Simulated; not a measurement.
# Te4Th2I4, PBEsol with spin-orbit coupling: a self-consistent calculation at fixed positions

Program: an electronic-structure code (development build), plane waves with its own PAW datasets. The cell matches entry 1526370 of the Crystallography Open Database, at 1.002 times its volume per atom.

## Input

Lengths are in Å, energies in eV and positions fractional. Keys for the starting density, mixing and convergence are left out.

```yaml
crystal:
  lattice:
    - [7.646, 0.0, 0.0]
    - [3.823, -7.171752, 0.0]
    - [2.804537, 0.0, -7.204419]
  atoms:
    - { symbol: Te, position: [0.1343, 0.0, 0.6549] }
    - { symbol: Te, position: [0.8657, 0.0, 0.3451] }
    - { symbol: Th, position: [0.1415, 0.717, 0.0] }
    - { symbol: Th, position: [0.8585, 0.283, 0.0] }
    - { symbol: Te, position: [0.6537, 0.0, 0.125] }
    - { symbol: Te, position: [0.3463, 0.0, 0.875] }
    - { symbol: I, position: [0.4366, 0.5846, 0.2549] }
    - { symbol: I, position: [0.9788, 0.5846, 0.7451] }
    - { symbol: I, position: [0.5634, 0.4154, 0.7451] }
    - { symbol: I, position: [0.0212, 0.4154, 0.2549] }
kpoints:
  mp_grid: { grid: [3, 3, 3], shift: [0.0, 0.0, 0.0] }
magnetization:
  noncollinear: true
  spin_orbit: true
scf:
  occupations: { method: gaussian, width: 0.1594 }
hamiltonian:
  pseudopotentials: { kind: paw_fr }
  xc: pbesol
basis:
  ecutwfc: 420
```

## Result

- Free energy: -83623.0316 eV per cell, -8362.3032 eV per atom (its zero depends on the PAW datasets)
- Energy extrapolated to zero smearing: -83623.0315 eV per cell
- Valence electrons: 156
- k-points at the start of the run: 10
- Spin: spinor wavefunctions, with every site's spin moment under 0.01 μB

Electrons near each atom are the smooth valence density's integral over a sphere (radii in Å: Te 1.40, Th 1.40, I 1.40). The spheres may overlap, only waves up to 11 Å⁻¹ are summed, and the values aren't ionic charges.

| Atom | Electrons |
|---|---|
| Te 1 | 14.12 |
| Te 2 | 14.12 |
| Th 3 | 8.48 |
| Th 4 | 8.48 |
| Te 5 | 14.12 |
| Te 6 | 14.12 |
| I 7 | 15.12 |
| I 8 | 15.12 |
| I 9 | 15.12 |
| I 10 | 15.12 |

Long-wave Fourier components of the smooth valence density, as its integral over the cell times exp(-iG·r), in electrons:

| h k l | d, Å | Re | Im |
|---|---|---|---|
| 0 0 1 | 7.204 | 21.3 | 0.00 |
| 0 1 0 | 7.172 | 0.65 | 0.00 |
| 1 0 0 | 6.381 | 16.0 | 0.00 |
| 1 1 0 | 6.381 | 16.0 | 0.00 |
| 1 0 1 | 5.803 | 7.05 | 0.00 |
| 1 1 1 | 5.803 | 7.05 | 0.00 |
| 0 1 1 | 5.083 | 2.18 | 0.00 |
| 0 1 -1 | 5.083 | 2.18 | 0.00 |
| 1 0 -1 | 4.154 | -25.3 | 0.00 |
| 1 1 -1 | 4.154 | -25.3 | 0.00 |
| 1 2 0 | 3.970 | -12.8 | 0.00 |
| 1 -1 0 | 3.970 | -12.8 | 0.00 |
| 1 2 1 | 3.819 | 34.0 | 0.00 |
| 1 -1 1 | 3.819 | 34.0 | 0.00 |

This state isn't known to be the ground state.
